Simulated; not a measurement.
# V2Na2F4O4, r2SCAN: a self-consistent calculation at fixed positions

Program: an electronic-structure code (development build), plane waves with its own PAW datasets. The cell matches entry 2019932 of the Crystallography Open Database, at 0.967 times its volume per atom.

## Input

Lengths are in Å, energies in eV and positions fractional. Keys for the starting density, mixing and convergence are left out.

```yaml
crystal:
  lattice:
    - [6.29870924, 0.0, 0.0]
    - [0.0, 3.58499309, 0.0]
    - [-2.47714616, 0.0, 6.67153863]
  atoms:
    - { symbol: V, position: [0.36125, 0.25, 0.28387] }
    - { symbol: V, position: [0.63875, 0.75, 0.71613] }
    - { symbol: Na, position: [0.135, 0.25, 0.70839] }
    - { symbol: Na, position: [0.865, 0.75, 0.29161] }
    - { symbol: F, position: [0.1213, 0.25, 0.3815] }
    - { symbol: F, position: [0.8787, 0.75, 0.6185] }
    - { symbol: F, position: [0.6398, 0.25, 0.2589] }
    - { symbol: F, position: [0.3602, 0.75, 0.7411] }
    - { symbol: O, position: [0.5938, 0.25, 0.643] }
    - { symbol: O, position: [0.4062, 0.75, 0.357] }
    - { symbol: O, position: [0.2142, 0.25, 0.0565] }
    - { symbol: O, position: [0.7858, 0.75, 0.9435] }
kpoints:
  mp_grid: { grid: [3, 5, 3], shift: [0.0, 0.5, 0.0] }
magnetization:
  spin_polarized: false
scf:
  occupations: { method: fermi_dirac }
  lower_state_search: "off"
hamiltonian:
  pseudopotentials: { kind: paw }
  xc: r2scan
basis:
  ecutwfc: 500
```

## Result

- Free energy: -14336.4099 eV per cell, -1194.7008 eV per atom (its zero depends on the PAW datasets)
- Energy extrapolated to zero smearing: -14336.4099 eV per cell
- Valence electrons: 96
- k-points at the start of the run: 15
- Spin: not polarised

Electrons near each atom are the smooth valence density's integral over a sphere (radii in Å: V 1.40, Na 1.40, F 0.96, O 0.95). The spheres may overlap, only waves up to 11 Å⁻¹ are summed, and the values aren't ionic charges.

| Atom | Electrons |
|---|---|
| V 1 | 14.53 |
| V 2 | 14.53 |
| Na 3 | 8.40 |
| Na 4 | 8.40 |
| F 5 | 6.77 |
| F 6 | 6.77 |
| F 7 | 6.78 |
| F 8 | 6.78 |
| O 9 | 5.75 |
| O 10 | 5.75 |
| O 11 | 5.78 |
| O 12 | 5.78 |

Long-wave Fourier components of the smooth valence density, as the integral over the cell of the density times exp(-iG·r), in electrons:

| h k l | d, Å | Re | Im |
|---|---|---|---|
| 0 0 1 | 6.671 | -16.1 | 0.00 |
| 1 0 0 | 5.905 | -9.35 | 0.00 |
| 1 0 -1 | 5.465 | 11.1 | 0.00 |
| 1 0 1 | 3.812 | -6.28 | 0.00 |
| 1 0 -2 | 3.467 | 7.47 | 0.00 |
| 0 0 2 | 3.336 | -33.3 | 0.00 |
| 0 1 1 | 3.158 | -18.0 | 0.00 |
| 0 1 -1 | 3.158 | 18.0 | 0.00 |
| 2 0 -1 | 3.134 | -24.8 | 0.00 |
| 1 1 0 | 3.064 | -25.4 | 0.00 |
| 1 -1 0 | 3.064 | 25.4 | 0.00 |
| 1 1 -1 | 2.998 | -14.7 | 0.00 |
| 1 -1 -1 | 2.998 | 14.7 | 0.00 |
| 2 0 0 | 2.952 | -10.6 | 0.00 |

This state isn't known to be the ground state.
